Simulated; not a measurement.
# O4S2Sc4, PBE: a self-consistent calculation at fixed positions

Program: an electronic-structure code (development build), plane waves with its own PAW datasets. The cell is disordered. It was generated, and needn't be a real material.

## Input

Lengths are in Å, energies in eV and positions fractional. Keys for the starting density, mixing and convergence are left out.

```yaml
crystal:
  lattice:
    - [5.534683, -0.485122, -0.12447]
    - [-0.121224, 6.041915, -0.831083]
    - [0.007682, 0.373294, 4.334279]
  atoms:
    - { symbol: O, position: [0.603486, 0.878139, 0.796932] }
    - { symbol: O, position: [0.081754, 0.463213, 0.324779] }
    - { symbol: O, position: [0.916901, 0.686435, 0.428084] }
    - { symbol: O, position: [0.231206, 0.287331, 0.09418] }
    - { symbol: S, position: [0.374257, 0.60122, 0.567752] }
    - { symbol: S, position: [0.032102, 0.42908, 0.76656] }
    - { symbol: Sc, position: [0.622935, 0.474036, 0.035806] }
    - { symbol: Sc, position: [0.226051, 0.786648, 0.075651] }
    - { symbol: Sc, position: [0.317799, 0.131103, 0.603177] }
    - { symbol: Sc, position: [0.805594, 0.078509, 0.331174] }
kpoints:
  mp_grid: { grid: [3, 3, 4], shift: [0.5, 0.5, 0.5] }
magnetization:
  spin_polarized: false
scf:
  occupations: { method: fermi_dirac }
  lower_state_search: "off"
hamiltonian:
  pseudopotentials: { kind: paw }
  xc: pbe
basis:
  ecutwfc: 420
```

## Result

- Free energy: -12611.5450 eV per cell, -1261.1545 eV per atom (its zero depends on the PAW datasets)
- Energy extrapolated to zero smearing: -12611.3972 eV per cell
- Valence electrons: 80
- k-points at the start of the run: 18
- Spin: not polarised

Electrons near each atom are the smooth valence density's integral over a sphere (radii in Å: O 0.95, S 1.32, Sc 1.40). The spheres may overlap, only waves up to 11 Å⁻¹ are summed, and the values aren't ionic charges.

| Atom | Electrons |
|---|---|
| O 1 | 5.48 |
| O 2 | 5.61 |
| O 3 | 5.49 |
| O 4 | 5.58 |
| S 5 | 5.57 |
| S 6 | 5.61 |
| Sc 7 | 9.53 |
| Sc 8 | 9.64 |
| Sc 9 | 9.61 |
| Sc 10 | 9.38 |

Long-wave Fourier components of the smooth valence density, as the integral over the cell of the density times exp(-iG·r), in electrons:

| h k l | d, Å | Re | Im |
|---|---|---|---|
| 0 1 0 | 6.059 | -5.67 | -0.54 |
| 1 0 0 | 5.524 | 1.20 | -8.58 |
| 0 0 1 | 4.342 | 0.20 | -6.69 |
| 1 -1 0 | 4.314 | -2.38 | 2.52 |
| 1 1 0 | 3.885 | -6.29 | 1.83 |
| 0 1 -1 | 3.623 | -5.59 | -0.41 |
| 1 0 -1 | 3.471 | -9.32 | 8.66 |
| 0 1 1 | 3.442 | -7.50 | 5.64 |
| 1 0 1 | 3.360 | -4.19 | -12.1 |
| 1 -1 1 | 3.079 | 1.63 | -0.53 |
| 1 -1 -1 | 3.042 | -0.94 | -4.22 |
| 0 2 0 | 3.029 | 2.55 | -2.18 |
| 1 1 -1 | 2.983 | 3.27 | 2.29 |
| 1 1 1 | 2.815 | 17.0 | -16.3 |

This state isn't known to be the ground state.
